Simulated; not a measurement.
# Sr4Mo2Cu2O12, PBE +U: a self-consistent calculation at fixed positions

Program: an electronic-structure code (development build), plane waves with its own PAW datasets. The cell is a known structure type with other elements put in, at an estimated volume. It was generated, and needn't be a real material.

## Input

Lengths are in Å, energies in eV and positions fractional. Keys for the starting density, mixing and convergence are left out.

```yaml
crystal:
  lattice:
    - [2.82643627, 8.47930983, -4.01058991]
    - [5.65287356, 0.0, 0.0]
    - [-2.82643627, 2.82643728, 4.01058991]
  atoms:
    - { symbol: Sr, position: [0.125, 0.25, 0.625] }
    - { symbol: Sr, position: [0.625, 0.25, 0.125] }
    - { symbol: Sr, position: [0.375, 0.75, 0.875] }
    - { symbol: Sr, position: [0.875, 0.75, 0.375] }
    - { symbol: Mo, position: [0.25, 0.5, 0.25] }
    - { symbol: Mo, position: [0.75, 0.5, 0.75] }
    - { symbol: Cu, position: [0.0, 0.0, 0.0] }
    - { symbol: Cu, position: [0.5, 0.0, 0.5] }
    - { symbol: O, position: [0.3825, 0.235, 0.8525] }
    - { symbol: O, position: [0.8825, 0.235, 0.3525] }
    - { symbol: O, position: [0.1175, 0.765, 0.6475] }
    - { symbol: O, position: [0.6175, 0.765, 0.1475] }
    - { symbol: O, position: [0.124, 0.248, 0.124] }
    - { symbol: O, position: [0.624, 0.248, 0.624] }
    - { symbol: O, position: [0.124, 0.752, 0.124] }
    - { symbol: O, position: [0.624, 0.752, 0.624] }
    - { symbol: O, position: [0.376, 0.752, 0.376] }
    - { symbol: O, position: [0.876, 0.752, 0.876] }
    - { symbol: O, position: [0.376, 0.248, 0.376] }
    - { symbol: O, position: [0.876, 0.248, 0.876] }
kpoints:
  mp_grid: { grid: [2, 4, 4], shift: [0.0, 0.0, 0.0] }
magnetization:
  spin_polarized: true
scf:
  occupations: { method: fermi_dirac }
hamiltonian:
  pseudopotentials: { kind: paw }
  xc: pbe
  hubbard:
    projectors: all-electron-ortho-atomic
    sites:
      - { species: Cu, l: d, u_eff: 4.97 }
      - { species: Mo, l: d, u_eff: 3.31 }
basis:
  ecutwfc: 420
```

## Result

- Free energy: -44148.0847 eV per cell, -2207.4042 eV per atom (its zero depends on the PAW datasets)
- Energy extrapolated to zero smearing: -44148.0707 eV per cell
- Valence electrons: 178
- k-points at the start of the run: 20 (the crystal's symmetry wasn't imposed)
- Spin: collinear
- Total spin moment of the cell: about 0.0 μB

Electrons near each atom are the smooth valence density's integral over a sphere (radii in Å: Sr 1.40, Mo 1.40, Cu 1.40, O 0.95). The spheres may overlap, only waves up to 11 Å⁻¹ are summed, and the values aren't ionic charges. The spin moments are the program's own, from other spheres that don't overlap.

| Atom | Electrons | Spin moment, μB |
|---|---|---|
| Sr 1 | 7.98 | 0.00 |
| Sr 2 | 7.98 | 0.00 |
| Sr 3 | 7.98 | 0.00 |
| Sr 4 | 7.98 | 0.00 |
| Mo 5 | 12.76 | 0.00 |
| Mo 6 | 12.76 | 0.00 |
| Cu 7 | 19.58 | 0.67 |
| Cu 8 | 19.58 | -0.67 |
| O 9 | 5.65 | -0.04 |
| O 10 | 5.65 | 0.04 |
| O 11 | 5.65 | 0.04 |
| O 12 | 5.65 | -0.04 |
| O 13 | 5.67 | 0.02 |
| O 14 | 5.67 | -0.02 |
| O 15 | 5.67 | 0.02 |
| O 16 | 5.67 | -0.02 |
| O 17 | 5.67 | -0.02 |
| O 18 | 5.67 | 0.02 |
| O 19 | 5.67 | -0.02 |
| O 20 | 5.67 | 0.02 |

Long-wave Fourier components of the smooth valence density, as its integral over the cell times exp(-iG·r), in electrons:

| h k l | d, Å | Re | Im |
|---|---|---|---|
| 0 1 0 | 4.621 | 15.2 | 0.00 |
| 1 0 1 | 4.621 | 15.2 | 0.00 |
| 2 0 0 | 4.621 | 15.2 | 0.00 |
| 1 1 -1 | 4.621 | 15.2 | 0.00 |
| 1 0 -1 | 4.011 | 47.4 | 0.00 |
| 1 -1 1 | 3.997 | 47.0 | 0.00 |
| 2 1 0 | 3.997 | 47.0 | 0.00 |
| 1 1 1 | 2.831 | 42.3 | 0.00 |
| 2 -1 0 | 2.831 | 42.3 | 0.00 |
| 0 1 -2 | 2.831 | 42.3 | 0.00 |
| 3 1 -1 | 2.831 | 42.3 | 0.00 |
| 1 2 -1 | 2.826 | 41.9 | 0.00 |
| 3 0 1 | 2.826 | 41.9 | 0.00 |
| 1 -1 -1 | 2.417 | 10.5 | 0.00 |

This state isn't known to be the ground state.
